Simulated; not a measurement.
# I4HgP2, a composed functional +U: a self-consistent calculation at fixed positions

Program: an electronic-structure code (development build), plane waves with its own PAW datasets. The cell is a known structure type with other elements put in, then strained and with its atoms displaced. It was generated, and needn't be a real material.

## Input

Lengths are in Å, energies in eV and positions fractional. Keys for the starting density, mixing and convergence are left out.

```yaml
crystal:
  lattice:
    - [2.908239, 5.062042, 0.008658]
    - [-2.904127, 5.059668, -0.006384]
    - [0.022481, -3.371817, 9.151152]
  atoms:
    - { symbol: I, position: [0.372885, 0.396958, 0.134106] }
    - { symbol: I, position: [0.617468, 0.660378, 0.838801] }
    - { symbol: Hg, position: [0.006392, 0.962688, 0.013461] }
    - { symbol: P, position: [0.043719, 0.107005, 0.268166] }
    - { symbol: P, position: [0.881706, 0.917598, 0.745711] }
    - { symbol: I, position: [0.178492, 0.181289, 0.632753] }
    - { symbol: I, position: [0.73408, 0.782114, 0.376815] }
kpoints:
  mp_grid: { grid: [4, 4, 2], shift: [0.0, 0.5, 0.0] }
magnetization:
  spin_polarized: false
scf:
  occupations: { method: gaussian, width: 0.023 }
  lower_state_search: "off"
hamiltonian:
  pseudopotentials: { kind: paw }
  xc: { exchange: r2scan, correlation: pbe }
  hubbard:
    projectors: all-electron-ortho-atomic
    sites: [{ species: P, l: p, u_eff: 1.31 }]
basis:
  ecutwfc: 500
```

## Result

- Free energy: -45447.4742 eV per cell, -6492.4963 eV per atom (its zero depends on the PAW datasets)
- Energy extrapolated to zero smearing: -45447.4741 eV per cell
- Valence electrons: 98
- k-points at the start of the run: 16
- Spin: not polarised

Electrons near each atom are the smooth valence density's integral over a sphere (radii in Å: I 1.40, Hg 1.40, P 1.39). The spheres may overlap, only waves up to 11 Å⁻¹ are summed, and the values aren't ionic charges.

| Atom | Electrons |
|---|---|
| I 1 | 14.98 |
| I 2 | 14.96 |
| Hg 3 | 18.67 |
| P 4 | 3.90 |
| P 5 | 3.85 |
| I 6 | 14.95 |
| I 7 | 14.93 |

Eigenvalues of the Hubbard occupation matrices (for one spin):

- P 4 3p: 0.37 0.43 0.74
- P 5 3p: 0.38 0.43 0.75

Long-wave Fourier components of the smooth valence density, as its integral over the cell times exp(-iG·r), in electrons:

| h k l | d, Å | Re | Im |
|---|---|---|---|
| 0 0 1 | 9.152 | 15.0 | 0.73 |
| 1 1 -1 | 4.977 | 6.36 | 14.0 |
| 1 0 0 | 4.963 | 6.87 | 1.35 |
| 0 1 0 | 4.952 | 11.6 | 7.68 |
| 1 1 0 | 4.749 | -3.98 | -5.37 |
| 0 1 -1 | 4.737 | -0.71 | 0.13 |
| 1 0 -1 | 4.726 | 0.79 | -5.48 |
| 0 0 2 | 4.576 | 1.58 | -3.42 |
| 1 0 1 | 4.073 | 2.00 | -1.73 |
| 1 1 -2 | 4.072 | 0.04 | 17.5 |
| 0 1 1 | 4.053 | -1.25 | 5.96 |
| 1 1 1 | 3.722 | 49.7 | 7.77 |
| 0 1 -2 | 3.720 | 50.9 | 2.20 |
| 1 0 -2 | 3.705 | 52.3 | 5.14 |

This state isn't known to be the ground state.
